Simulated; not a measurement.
# Cl8Se6Mn, r2SCAN: a self-consistent calculation at fixed positions

Program: an electronic-structure code (development build), plane waves with its own PAW datasets. The cell is a known structure type with other elements put in, at an estimated volume. It was generated, and needn't be a real material.

## Input

Lengths are in Å, energies in eV and positions fractional. Keys for the starting density, mixing and convergence are left out.

```yaml
crystal:
  lattice:
    - [0.0, 5.778052, 5.778052]
    - [5.778052, 0.0, 5.778052]
    - [5.778052, 5.778052, 0.0]
  atoms:
    - { symbol: Cl, position: [0.25, 0.25, 0.25] }
    - { symbol: Cl, position: [0.75, 0.75, 0.75] }
    - { symbol: Se, position: [0.5, 0.0, 0.0] }
    - { symbol: Se, position: [0.5, 0.0, 0.5] }
    - { symbol: Se, position: [0.0, 0.5, 0.5] }
    - { symbol: Se, position: [0.0, 0.5, 0.0] }
    - { symbol: Se, position: [0.5, 0.5, 0.0] }
    - { symbol: Se, position: [0.0, 0.0, 0.5] }
    - { symbol: Cl, position: [0.7713, 0.2287, 0.2287] }
    - { symbol: Cl, position: [0.2287, 0.7713, 0.2287] }
    - { symbol: Cl, position: [0.2287, 0.7713, 0.7713] }
    - { symbol: Cl, position: [0.7713, 0.2287, 0.7713] }
    - { symbol: Cl, position: [0.2287, 0.2287, 0.7713] }
    - { symbol: Cl, position: [0.7713, 0.7713, 0.2287] }
    - { symbol: Mn, position: [0.0, 0.0, 0.0] }
kpoints:
  mp_grid: { grid: [3, 3, 3], shift: [0.0, 0.0, 0.0] }
magnetization:
  spin_polarized: false
scf:
  occupations: { method: fermi_dirac }
  lower_state_search: "off"
hamiltonian:
  pseudopotentials: { kind: paw }
  xc: r2scan
basis:
  ecutwfc: 500
```

## Result

- Free energy: -45433.4002 eV per cell, -3028.8933 eV per atom (its zero depends on the PAW datasets)
- Energy extrapolated to zero smearing: -45433.1639 eV per cell
- Valence electrons: 167
- k-points at the start of the run: 4
- Spin: not polarised

Electrons near each atom are the smooth valence density's integral over a sphere (radii in Å: Cl 1.28, Se 1.40, Mn 1.40). The spheres may overlap, only waves up to 11 Å⁻¹ are summed, and the values aren't ionic charges.

| Atom | Electrons |
|---|---|
| Cl 1 | 6.00 |
| Cl 2 | 6.00 |
| Se 3 | 14.53 |
| Se 4 | 14.53 |
| Se 5 | 14.53 |
| Se 6 | 14.53 |
| Se 7 | 14.53 |
| Se 8 | 14.53 |
| Cl 9 | 6.04 |
| Cl 10 | 6.04 |
| Cl 11 | 6.04 |
| Cl 12 | 6.04 |
| Cl 13 | 6.04 |
| Cl 14 | 6.04 |
| Mn 15 | 13.78 |

Long-wave Fourier components of the smooth valence density, as its integral over the cell times exp(-iG·r), in electrons:

| h k l | d, Å | Re | Im |
|---|---|---|---|
| 0 0 1 | 6.672 | 18.4 | 0.00 |
| 0 1 0 | 6.672 | 18.4 | 0.00 |
| 1 0 0 | 6.672 | 18.4 | 0.00 |
| 1 1 1 | 6.672 | 18.4 | 0.00 |
| 0 1 1 | 5.778 | -14.5 | 0.00 |
| 1 0 1 | 5.778 | -14.5 | 0.00 |
| 1 1 0 | 5.778 | -14.5 | 0.00 |
| 0 1 -1 | 4.086 | -12.7 | 0.00 |
| 1 0 -1 | 4.086 | -12.7 | 0.00 |
| 1 1 2 | 4.086 | -12.7 | 0.00 |
| 1 2 1 | 4.086 | -12.7 | 0.00 |
| 1 -1 0 | 4.086 | -12.7 | 0.00 |
| 2 1 1 | 4.086 | -12.7 | 0.00 |
| 0 1 2 | 3.484 | 10.2 | 0.00 |

This state isn't known to be the ground state.
